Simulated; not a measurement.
# Ge4Al4Nd2, PBE: a self-consistent calculation at fixed positions

Program: an electronic-structure code (development build), plane waves with its own PAW datasets. The cell is disordered. It was generated, and needn't be a real material.

## Input

Lengths are in Å, energies in eV and positions fractional. Keys for the starting density, mixing and convergence are left out.

```yaml
crystal:
  lattice:
    - [6.739718, 0.64419, -0.514908]
    - [0.763519, 5.120618, 0.030622]
    - [-0.4175, 0.716122, 7.231761]
  atoms:
    - { symbol: Ge, position: [0.596629, 0.908718, 0.608743] }
    - { symbol: Ge, position: [0.507143, 0.870712, 0.112401] }
    - { symbol: Ge, position: [0.843982, 0.42437, 0.703845] }
    - { symbol: Ge, position: [0.13705, 0.17464, 0.978011] }
    - { symbol: Al, position: [0.198114, 0.088635, 0.491832] }
    - { symbol: Al, position: [0.39317, 0.424064, 0.648059] }
    - { symbol: Al, position: [0.072739, 0.774432, 0.738666] }
    - { symbol: Al, position: [0.781907, 0.01939, 0.923202] }
    - { symbol: Nd, position: [0.730667, 0.277876, 0.298226] }
    - { symbol: Nd, position: [0.134268, 0.641924, 0.233135] }
kpoints:
  mp_grid: { grid: [3, 4, 3], shift: [0.0, 0.0, 0.5] }
magnetization:
  spin_polarized: false
scf:
  occupations: { method: fermi_dirac }
  lower_state_search: "off"
hamiltonian:
  pseudopotentials: { kind: paw }
  xc: pbe
basis:
  ecutwfc: 420
```

## Result

- Free energy: -33987.9365 eV per cell, -3398.7936 eV per atom (its zero depends on the PAW datasets)
- Energy extrapolated to zero smearing: -33987.2581 eV per cell
- Valence electrons: 96
- k-points at the start of the run: 19
- Spin: not polarised

Electrons near each atom are the smooth valence density's integral over a sphere (radii in Å: Ge 1.40, Al 1.40, Nd 1.40). The spheres may overlap, only waves up to 11 Å⁻¹ are summed, and the values aren't ionic charges.

| Atom | Electrons |
|---|---|
| Ge 1 | 12.84 |
| Ge 2 | 12.76 |
| Ge 3 | 12.88 |
| Ge 4 | 12.84 |
| Al 5 | 2.03 |
| Al 6 | 1.89 |
| Al 7 | 1.99 |
| Al 8 | 2.13 |
| Nd 9 | 11.52 |
| Nd 10 | 11.53 |

Long-wave Fourier components of the smooth valence density, as its integral over the cell times exp(-iG·r), in electrons:

| h k l | d, Å | Re | Im |
|---|---|---|---|
| 0 0 1 | 7.164 | 4.84 | -4.29 |
| 1 0 0 | 6.517 | -0.17 | 9.38 |
| 1 0 -1 | 5.229 | 15.5 | -21.0 |
| 0 1 0 | 4.984 | 6.87 | -3.26 |
| 1 1 0 | 4.558 | -13.0 | -18.6 |
| 1 0 1 | 4.495 | -3.73 | -12.5 |
| 0 1 1 | 4.364 | 12.8 | -3.64 |
| 1 1 1 | 3.868 | 8.95 | -22.6 |
| 0 1 -1 | 3.865 | 1.34 | -1.59 |
| 1 1 -1 | 3.824 | -15.6 | 1.22 |
| 0 0 2 | 3.582 | -8.69 | -21.0 |
| 1 -1 0 | 3.547 | -23.9 | 12.3 |
| 1 -1 -1 | 3.424 | 9.55 | -5.25 |
| 1 0 -2 | 3.360 | -12.5 | -29.9 |

This state isn't known to be the ground state.
